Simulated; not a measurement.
# Si2Ni2Y, r2SCAN: a self-consistent calculation at fixed positions

Program: an electronic-structure code (development build), plane waves with its own PAW datasets. The cell is a slab in vacuum. It was generated, and needn't be a real material.

## Input

Lengths are in Å, energies in eV and positions fractional. Keys for the starting density, mixing and convergence are left out.

```yaml
crystal:
  lattice:
    - [5.447236, 0.0, 0.0]
    - [-1.398483, -3.82381, 0.0]
    - [0.0, 0.0, 20.40687074]
  atoms:
    - { symbol: Si, position: [0.281576, 0.672415, 0.41652638] }
    - { symbol: Si, position: [0.837057, 0.454124, 0.45819242] }
    - { symbol: Ni, position: [0.649896, 0.812023, 0.48081599] }
    - { symbol: Ni, position: [0.771361, 0.4088, 0.58347362] }
    - { symbol: "Y", position: [0.1653, 0.099056, 0.52406757] }
kpoints:
  mp_grid: { grid: [4, 5, 1], shift: [0.5, 0.5, 0.0] }
magnetization:
  spin_polarized: false
scf:
  occupations: { method: fermi_dirac }
  lower_state_search: "off"
hamiltonian:
  pseudopotentials: { kind: paw }
  xc: r2scan
efield:
  axis: 3
  dipole_correction: true
basis:
  ecutwfc: 500
```

## Result

- Free energy: -16825.0338 eV per cell, -3365.0068 eV per atom (its zero depends on the PAW datasets)
- Energy extrapolated to zero smearing: -16824.9723 eV per cell
- Valence electrons: 55
- k-points at the start of the run: 10
- Spin: not polarised

Electrons near each atom are the smooth valence density's integral over a sphere (radii in Å: Si 1.40, Ni 1.38, Y 1.40). The spheres may overlap, only waves up to 11 Å⁻¹ are summed, and the values aren't ionic charges.

| Atom | Electrons |
|---|---|
| Si 1 | 3.09 |
| Si 2 | 3.50 |
| Ni 3 | 17.83 |
| Ni 4 | 17.17 |
| Y 5 | 8.77 |

Long-wave Fourier components of the smooth valence density, as the integral over the cell of the density times exp(-iG·r), in electrons:

| h k l | d, Å | Re | Im |
|---|---|---|---|
| 0 0 1 | 20.407 | -51.0 | 5.42 |
| 0 0 2 | 10.203 | 40.3 | -9.04 |
| 0 0 3 | 6.802 | -26.3 | 9.58 |
| 1 0 0 | 5.116 | -2.38 | 22.0 |
| 0 0 4 | 5.102 | 13.1 | -6.65 |
| 1 0 1 | 4.962 | -3.42 | -17.3 |
| 1 0 -1 | 4.962 | 8.78 | -22.8 |
| 1 0 2 | 4.573 | 6.16 | 9.72 |
| 1 0 -2 | 4.573 | -13.1 | 19.7 |
| 1 0 3 | 4.089 | -4.56 | -0.98 |
| 1 0 -3 | 4.089 | 13.6 | -13.9 |
| 0 0 5 | 4.081 | -3.44 | 0.85 |
| 0 1 0 | 3.824 | -4.12 | 3.20 |
| 0 1 1 | 3.758 | 9.21 | -9.36 |

This state isn't known to be the ground state. Spin polarisation was switched off, and a magnetic state may lie much lower.
